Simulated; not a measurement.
# InF6O2, PBE: a self-consistent calculation at fixed positions

Program: an electronic-structure code (development build), plane waves with its own PAW datasets. The cell is a known structure type with other elements put in, then strained and with its atoms displaced. It was generated, and needn't be a real material.

## Input

Lengths are in Å, energies in eV and positions fractional. Keys for the starting density, mixing and convergence are left out.

```yaml
crystal:
  lattice:
    - [5.176736, -0.206198, 0.096548]
    - [0.901428, 5.041726, -0.03495]
    - [0.085597, 0.981432, 5.280308]
  atoms:
    - { symbol: In, position: [0.016037, 0.011628, 0.999196] }
    - { symbol: F, position: [0.097593, 0.246209, 0.680228] }
    - { symbol: F, position: [0.922263, 0.767126, 0.336047] }
    - { symbol: O, position: [0.548135, 0.573999, 0.569929] }
    - { symbol: O, position: [0.480764, 0.428339, 0.437191] }
    - { symbol: F, position: [0.216212, 0.698441, 0.919364] }
    - { symbol: F, position: [0.769467, 0.287639, 0.094051] }
    - { symbol: F, position: [0.275432, 0.071929, 0.211091] }
    - { symbol: F, position: [0.699108, 0.92111, 0.792763] }
kpoints:
  mp_grid: { grid: [4, 4, 4], shift: [0.0, 0.0, 0.0] }
magnetization:
  spin_polarized: false
scf:
  occupations: { method: fermi_dirac, width: 0.0259 }
  lower_state_search: "off"
hamiltonian:
  pseudopotentials: { kind: paw }
  xc: pbe
basis:
  ecutwfc: 420
```

## Result

- Free energy: -11567.8324 eV per cell, -1285.3147 eV per atom (its zero depends on the PAW datasets)
- Energy extrapolated to zero smearing: -11567.8048 eV per cell
- Valence electrons: 67
- k-points at the start of the run: 36
- Spin: not polarised

Electrons near each atom are the smooth valence density's integral over a sphere (radii in Å: In 1.40, F 0.96, O 0.95). The spheres may overlap, only waves up to 11 Å⁻¹ are summed, and the values aren't ionic charges.

| Atom | Electrons |
|---|---|
| In 1 | 12.36 |
| F 2 | 6.59 |
| F 3 | 6.52 |
| O 4 | 5.71 |
| O 5 | 5.71 |
| F 6 | 6.62 |
| F 7 | 6.62 |
| F 8 | 6.64 |
| F 9 | 6.51 |

Long-wave Fourier components of the smooth valence density, as its integral over the cell times exp(-iG·r), in electrons:

| h k l | d, Å | Re | Im |
|---|---|---|---|
| 0 0 1 | 5.288 | 9.15 | 0.06 |
| 1 0 0 | 5.133 | 10.3 | -0.98 |
| 0 1 0 | 4.997 | 9.69 | -0.63 |
| 0 1 1 | 3.995 | 13.6 | -1.81 |
| 1 1 0 | 3.847 | 13.2 | -1.52 |
| 1 0 1 | 3.689 | 12.5 | -2.49 |
| 1 0 -1 | 3.678 | 13.1 | -0.84 |
| 1 -1 0 | 3.362 | 14.3 | -0.93 |
| 0 1 -1 | 3.352 | 17.0 | -0.03 |
| 1 1 1 | 3.334 | 11.3 | -3.26 |
| 1 -1 -1 | 2.998 | 8.15 | 0.65 |
| 1 1 -1 | 2.927 | 10.1 | 1.67 |
| 1 -1 1 | 2.700 | -28.8 | 1.31 |
| 0 0 2 | 2.644 | 1.90 | 0.19 |

This state isn't known to be the ground state.
